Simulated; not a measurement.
# SrO6B2Ru, PBE: a self-consistent calculation at fixed positions

Program: an electronic-structure code (development build), plane waves with its own PAW datasets. The cell is a known structure type with other elements put in, at an estimated volume. It was generated, and needn't be a real material.

## Input

Lengths are in Å, energies in eV and positions fractional. Keys for the starting density, mixing and convergence are left out.

```yaml
crystal:
  lattice:
    - [2.35144435, 4.07281998, 0.0]
    - [-2.35144435, 4.07281998, 0.0]
    - [-2.35144435, 1.35760304, 5.3199748]
  atoms:
    - { symbol: Sr, position: [0.0, 0.0, 0.0], spin: 0.0 }
    - { symbol: O, position: [0.46, 0.213, 0.738], spin: 0.0 }
    - { symbol: O, position: [0.327, 0.722, 0.738], spin: 0.0 }
    - { symbol: O, position: [0.951, 0.589, 0.738], spin: 0.0 }
    - { symbol: O, position: [0.54, 0.787, 0.262], spin: 0.0 }
    - { symbol: O, position: [0.673, 0.278, 0.262], spin: 0.0 }
    - { symbol: O, position: [0.049, 0.411, 0.262], spin: 0.0 }
    - { symbol: B, position: [0.262, 0.476, 0.786], spin: 0.0 }
    - { symbol: B, position: [0.738, 0.524, 0.214], spin: 0.0 }
    - { symbol: Ru, position: [0.5, 0.0, 0.5], spin: 2.0 }
kpoints:
  mp_grid: { grid: [5, 5, 4], shift: [0.0, 0.0, 0.5] }
magnetization:
  spin_polarized: true
scf:
  occupations: { method: fermi_dirac }
hamiltonian:
  pseudopotentials: { kind: paw }
  xc: pbe
basis:
  ecutwfc: 420
```

## Result

- Free energy: -13140.7182 eV per cell, -1314.0718 eV per atom (its zero depends on the PAW datasets)
- Energy extrapolated to zero smearing: -13140.6624 eV per cell
- Valence electrons: 68
- k-points at the start of the run: 50
- Spin: collinear
- Total spin moment of the cell: about 2.0 μB

Electrons near each atom are the smooth valence density's integral over a sphere (radii in Å: Sr 1.40, O 0.95, B 1.15, Ru 1.40). The spheres may overlap, only waves up to 11 Å⁻¹ are summed, and the values aren't ionic charges. The spin moments are the program's own, from other spheres that don't overlap.

| Atom | Electrons | Spin moment, μB |
|---|---|---|
| Sr 1 | 8.17 | 0.01 |
| O 2 | 6.01 | 0.06 |
| O 3 | 6.01 | 0.06 |
| O 4 | 6.01 | 0.06 |
| O 5 | 6.01 | 0.06 |
| O 6 | 6.01 | 0.06 |
| O 7 | 6.01 | 0.06 |
| B 8 | 6.95 | 0.00 |
| B 9 | 6.95 | 0.00 |
| Ru 10 | 15.50 | 1.01 |

Long-wave Fourier components of the smooth valence density, as its integral over the cell times exp(-iG·r), in electrons:

| h k l | d, Å | Re | Im |
|---|---|---|---|
| 0 0 1 | 5.320 | -7.31 | 0.00 |
| 1 1 0 | 3.946 | -10.5 | 0.00 |
| 0 1 1 | 3.946 | -10.5 | 0.00 |
| 1 0 0 | 3.946 | -10.5 | 0.00 |
| 1 1 1 | 3.628 | 5.63 | 0.00 |
| 0 1 0 | 3.628 | 5.63 | 0.00 |
| 1 0 -1 | 3.628 | 5.63 | 0.00 |
| 0 1 2 | 2.850 | 23.1 | 0.00 |
| 1 0 1 | 2.850 | 23.1 | 0.00 |
| 1 1 -1 | 2.850 | 23.1 | 0.00 |
| 0 0 2 | 2.660 | -14.2 | 0.00 |
| 1 1 2 | 2.512 | -0.05 | 0.00 |
| 0 1 -1 | 2.512 | -0.05 | 0.00 |
| 1 0 -2 | 2.512 | -0.05 | 0.00 |

This state isn't known to be the ground state.
